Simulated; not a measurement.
# Ti2F2Cl2, a composed functional: a self-consistent calculation at fixed positions

Program: an electronic-structure code (development build), plane waves with its own PAW datasets. The cell is a known structure type with other elements put in, at an estimated volume. It was generated, and needn't be a real material.

## Input

Lengths are in Å, energies in eV and positions fractional. Keys for the starting density, mixing and convergence are left out.

```yaml
crystal:
  lattice:
    - [3.736198, 0.0, 0.0]
    - [0.0, 3.440223, 0.0]
    - [0.0, 0.0, 8.414586]
  atoms:
    - { symbol: Ti, position: [0.25, 0.75, 0.1108], spin: 1.0 }
    - { symbol: Ti, position: [0.75, 0.25, 0.8892], spin: -1.0 }
    - { symbol: F, position: [0.25, 0.25, 0.945] }
    - { symbol: F, position: [0.75, 0.75, 0.055] }
    - { symbol: Cl, position: [0.25, 0.25, 0.328] }
    - { symbol: Cl, position: [0.75, 0.75, 0.672] }
kpoints:
  mp_grid: { grid: [5, 5, 2], shift: [0, 0, 0] }
magnetization:
  spin_polarized: true
scf:
  occupations: { method: fermi_dirac }
hamiltonian:
  pseudopotentials: { kind: paw }
  xc: { preset: r2scan0, exx: 0.086 }
basis:
  ecutwfc: 500
```

## Result

- Free energy: -8801.4077 eV per cell, -1466.9013 eV per atom (its zero depends on the PAW datasets)
- Energy extrapolated to zero smearing: -8801.4076 eV per cell
- Valence electrons: 52
- k-points at the start of the run: 18
- Spin: collinear
- Total spin moment of the cell: about 0.0 μB

Electrons near each atom are the smooth valence density's integral over a sphere (radii in Å: Ti 1.40, F 0.96, Cl 1.28). The spheres may overlap, only waves up to 11 Å⁻¹ are summed, and the values aren't ionic charges. The spin moments are the program's own, from other spheres that don't overlap.

| Atom | Electrons | Spin moment, μB |
|---|---|---|
| Ti 1 | 11.34 | 1.22 |
| Ti 2 | 11.34 | -1.22 |
| F 3 | 6.89 | -0.01 |
| F 4 | 6.89 | 0.01 |
| Cl 5 | 6.24 | 0.01 |
| Cl 6 | 6.24 | -0.01 |

Long-wave Fourier components of the smooth valence density, as its integral over the cell times exp(-iG·r), in electrons:

| h k l | d, Å | Re | Im |
|---|---|---|---|
| 0 0 1 | 8.415 | 23.4 | 0.00 |
| 0 0 2 | 4.207 | 7.04 | 0.00 |
| 1 0 1 | 3.415 | -13.8 | 0.00 |
| 1 0 -1 | 3.415 | 13.8 | 0.00 |
| 0 1 1 | 3.184 | 6.72 | 0.00 |
| 0 1 -1 | 3.184 | -6.72 | 0.00 |
| 0 0 3 | 2.805 | 4.72 | 0.00 |
| 1 0 2 | 2.794 | -2.04 | 0.00 |
| 1 0 -2 | 2.794 | 2.04 | 0.00 |
| 0 1 2 | 2.663 | 24.3 | 0.00 |
| 0 1 -2 | 2.663 | -24.3 | 0.00 |
| 1 1 0 | 2.531 | -2.22 | 0.00 |
| 1 -1 0 | 2.531 | 2.22 | 0.00 |
| 1 1 1 | 2.424 | 2.63 | 0.00 |

This state isn't known to be the ground state. A hybrid can settle in a wrong state on a partly filled d or f shell, so these values are doubtful.
